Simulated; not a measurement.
# Cs2Y2Cu2Se6, a composed functional: a self-consistent calculation at fixed positions

Program: an electronic-structure code (development build), plane waves with its own PAW datasets. The cell is a known structure type with other elements put in, then strained and with its atoms displaced. It was generated, and needn't be a real material.

## Input

Lengths are in Å, energies in eV and positions fractional. Keys for the starting density, mixing and convergence are left out.

```yaml
crystal:
  lattice:
    - [4.305677, 0.03083, -0.019803]
    - [2.095619, -7.9454, 0.041262]
    - [0.050899, 0.070853, -10.653715]
  atoms:
    - { symbol: Cs, position: [0.744176, 0.510347, 0.751449] }
    - { symbol: Cs, position: [0.25572, 0.491523, 0.249257] }
    - { symbol: "Y", position: [0.008821, 0.997277, 0.994474] }
    - { symbol: "Y", position: [0.00304, 0.994535, 0.500685] }
    - { symbol: Cu, position: [0.447808, 0.080202, 0.745572] }
    - { symbol: Cu, position: [0.542882, 0.911274, 0.251151] }
    - { symbol: Se, position: [0.063575, 0.875383, 0.746859] }
    - { symbol: Se, position: [0.943726, 0.131722, 0.243365] }
    - { symbol: Se, position: [0.370532, 0.252646, 0.957295] }
    - { symbol: Se, position: [0.637718, 0.748459, 0.461994] }
    - { symbol: Se, position: [0.618535, 0.75236, 0.041987] }
    - { symbol: Se, position: [0.379307, 0.244173, 0.538463] }
kpoints:
  mp_grid: { grid: [4, 3, 2], shift: [0.0, 0.5, 0.0] }
magnetization:
  spin_polarized: false
scf:
  occupations: { method: fermi_dirac }
  lower_state_search: "off"
hamiltonian:
  pseudopotentials: { kind: paw }
  xc:
    exchange: { pbe: { weight: 1.0, kappa: 0.764, mu: 0.2705 } }
    correlation: lda
basis:
  ecutwfc: 420
```

## Result

- Free energy: -65967.5271 eV per cell, -5497.2939 eV per atom (its zero depends on the PAW datasets)
- Energy extrapolated to zero smearing: -65967.3661 eV per cell
- Valence electrons: 174
- k-points at the start of the run: 14
- Spin: not polarised

Electrons near each atom are the smooth valence density's integral over a sphere (radii in Å: Cs 1.40, Y 1.40, Cu 1.40, Se 1.40). The spheres may overlap, only waves up to 11 Å⁻¹ are summed, and the values aren't ionic charges.

| Atom | Electrons |
|---|---|
| Cs 1 | 6.72 |
| Cs 2 | 6.72 |
| Y 3 | 8.76 |
| Y 4 | 8.76 |
| Cu 5 | 18.27 |
| Cu 6 | 18.23 |
| Se 7 | 15.10 |
| Se 8 | 15.01 |
| Se 9 | 15.02 |
| Se 10 | 15.04 |
| Se 11 | 15.05 |
| Se 12 | 15.04 |

Long-wave Fourier components of the smooth valence density, as its integral over the cell times exp(-iG·r), in electrons:

| h k l | d, Å | Re | Im |
|---|---|---|---|
| 0 0 1 | 10.653 | -0.40 | 0.50 |
| 0 1 0 | 7.960 | 56.7 | 0.95 |
| 0 1 -1 | 6.416 | -11.6 | -1.98 |
| 0 1 1 | 6.337 | 9.92 | 0.71 |
| 0 0 2 | 5.326 | -9.01 | -1.85 |
| 0 1 -2 | 4.454 | -21.8 | 1.87 |
| 0 1 2 | 4.400 | -21.5 | -1.80 |
| 1 0 0 | 4.171 | -29.8 | -1.67 |
| 1 1 0 | 4.141 | -31.7 | -2.78 |
| 0 2 0 | 3.980 | -13.5 | 1.11 |
| 1 0 1 | 3.900 | 19.0 | -1.13 |
| 1 0 -1 | 3.868 | -18.4 | -1.53 |
| 1 1 1 | 3.867 | -15.9 | -1.37 |
| 1 1 -1 | 3.853 | 19.3 | -1.89 |

This state isn't known to be the ground state.
